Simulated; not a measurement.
# SeRu5, PBE with spin-orbit coupling: a self-consistent calculation at fixed positions

Program: an electronic-structure code (development build), plane waves with its own PAW datasets. The cell is a known structure type with other elements put in, at an estimated volume. It was generated, and needn't be a real material.

## Input

Lengths are in Å, energies in eV and positions fractional. Keys for the starting density, mixing and convergence are left out.

```yaml
crystal:
  lattice:
    - [0.0, 3.568631, 3.568631]
    - [3.568631, 0.0, 3.568631]
    - [3.568631, 3.568631, 0.0]
  atoms:
    - { symbol: Se, position: [0.0, 0.0, 0.0] }
    - { symbol: Ru, position: [0.625, 0.625, 0.625] }
    - { symbol: Ru, position: [0.125, 0.625, 0.625] }
    - { symbol: Ru, position: [0.625, 0.625, 0.125] }
    - { symbol: Ru, position: [0.625, 0.125, 0.625] }
    - { symbol: Ru, position: [0.25, 0.25, 0.25] }
kpoints:
  mp_grid: { grid: [5, 5, 5], shift: [0.0, 0.0, 0.0] }
magnetization:
  noncollinear: true
  spin_orbit: true
scf:
  occupations: { method: fermi_dirac, width: 0.0379 }
hamiltonian:
  pseudopotentials: { kind: paw_fr }
  xc: pbe
basis:
  ecutwfc: 420
```

## Result

- Free energy: -34865.1392 eV per cell, -5810.8565 eV per atom (its zero depends on the PAW datasets)
- Energy extrapolated to zero smearing: -34865.1083 eV per cell
- Valence electrons: 96
- k-points at the start of the run: 10
- Spin: spinor wavefunctions, with every site's spin moment under 0.01 μB

Electrons near each atom are the smooth valence density's integral over a sphere (radii in Å: Se 1.40, Ru 1.40). The spheres may overlap, only waves up to 11 Å⁻¹ are summed, and the values aren't ionic charges.

| Atom | Electrons |
|---|---|
| Se 1 | 14.87 |
| Ru 2 | 15.46 |
| Ru 3 | 15.46 |
| Ru 4 | 15.46 |
| Ru 5 | 15.46 |
| Ru 6 | 14.87 |

Long-wave Fourier components of the smooth valence density, as its integral over the cell times exp(-iG·r), in electrons:

| h k l | d, Å | Re | Im |
|---|---|---|---|
| 0 0 1 | 4.121 | -4.35 | 4.97 |
| 0 1 0 | 4.121 | -4.35 | 4.97 |
| 1 0 0 | 4.121 | -4.35 | 4.97 |
| 1 1 1 | 4.121 | -4.35 | -4.97 |
| 0 1 1 | 3.569 | 0.86 | 0.00 |
| 1 0 1 | 3.569 | 0.86 | 0.00 |
| 1 1 0 | 3.569 | 0.86 | 0.00 |
| 0 1 -1 | 2.523 | 17.6 | 0.00 |
| 1 0 -1 | 2.523 | 17.6 | 0.00 |
| 1 1 2 | 2.523 | 17.6 | 0.00 |
| 1 2 1 | 2.523 | 17.6 | 0.00 |
| 1 -1 0 | 2.523 | 17.6 | 0.00 |
| 2 1 1 | 2.523 | 17.6 | 0.00 |
| 0 1 2 | 2.152 | 17.5 | 15.6 |

This state isn't known to be the ground state.
